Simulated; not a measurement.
# Ba2Ti2O6, r2SCAN +U: a self-consistent calculation at fixed positions

Program: an electronic-structure code (development build), plane waves with its own PAW datasets. The cell matches entry 9014627 of the Crystallography Open Database, at 1.045 times its volume per atom.

## Input

Lengths are in Å, energies in eV and positions fractional. Keys for the starting density, mixing and convergence are left out.

```yaml
crystal:
  lattice:
    - [-4.03978908, 2.87766214, 2.88750638]
    - [0.0, -2.87766214, 2.88750638]
    - [-4.03978908, -2.87766214, -2.88750638]
  atoms:
    - { symbol: Ba, position: [0.0, 0.0, 0.0] }
    - { symbol: Ba, position: [0.5, 0.0, 0.5] }
    - { symbol: Ti, position: [0.00715, 0.5143, 0.49285] }
    - { symbol: Ti, position: [0.50715, 0.5143, 0.99285] }
    - { symbol: O, position: [0.2445, 0.489, 0.7555] }
    - { symbol: O, position: [0.7445, 0.489, 0.2555] }
    - { symbol: O, position: [0.002215, 0.99223, 0.497785] }
    - { symbol: O, position: [0.502215, 0.99223, 0.997785] }
    - { symbol: O, position: [0.246115, 0.50443, 0.253885] }
    - { symbol: O, position: [0.746115, 0.50443, 0.753885] }
kpoints:
  mp_grid: { grid: [3, 5, 3], shift: [0.0, 0.5, 0.0] }
magnetization:
  spin_polarized: false
scf:
  occupations: { method: fermi_dirac, width: 0.0565 }
hamiltonian:
  pseudopotentials: { kind: paw }
  xc: r2scan
  hubbard:
    projectors: all-electron-ortho-atomic
    sites: [{ species: Ti, l: d, u_eff: 3.84 }]
basis:
  ecutwfc: 500
```

## Result

- Free energy: -20360.9853 eV per cell, -2036.0985 eV per atom (its zero depends on the PAW datasets)
- Energy extrapolated to zero smearing: -20360.9853 eV per cell
- Valence electrons: 80
- k-points at the start of the run: 16
- Spin: not polarised

Electrons near each atom are the smooth valence density's integral over a sphere (radii in Å: Ba 1.40, Ti 1.40, O 0.95). The spheres may overlap, only waves up to 11 Å⁻¹ are summed, and the values aren't ionic charges.

| Atom | Electrons |
|---|---|
| Ba 1 | 7.41 |
| Ba 2 | 7.41 |
| Ti 3 | 11.37 |
| Ti 4 | 11.37 |
| O 5 | 5.74 |
| O 6 | 5.74 |
| O 7 | 5.74 |
| O 8 | 5.74 |
| O 9 | 5.74 |
| O 10 | 5.74 |

Eigenvalues of the Hubbard occupation matrices (for one spin):

- Ti 3 3d: 0.16 0.16 0.16 0.28 0.28
- Ti 4 3d: 0.16 0.16 0.16 0.28 0.28

Long-wave Fourier components of the smooth valence density, as its integral over the cell times exp(-iG·r), in electrons:

| h k l | d, Å | Re | Im |
|---|---|---|---|
| 0 1 0 | 4.077 | -16.9 | 1.65 |
| 1 0 -1 | 4.077 | -16.9 | 1.65 |
| 1 0 1 | 4.040 | -16.9 | 0.00 |
| 1 1 -1 | 2.888 | 10.8 | -1.67 |
| 1 -1 -1 | 2.878 | 11.1 | 0.00 |
| 0 0 2 | 2.869 | 11.0 | 2.55 |
| 1 1 1 | 2.869 | 11.0 | -2.55 |
| 1 -1 1 | 2.869 | 11.0 | 2.55 |
| 2 0 0 | 2.869 | 11.0 | -2.55 |
| 0 1 -2 | 2.349 | 14.9 | 3.44 |
| 2 1 0 | 2.349 | 14.9 | 3.44 |
| 0 1 2 | 2.344 | 14.7 | 0.00 |
| 2 -1 0 | 2.344 | 14.7 | 0.00 |
| 0 2 0 | 2.038 | 30.3 | -0.57 |

This state isn't known to be the ground state.
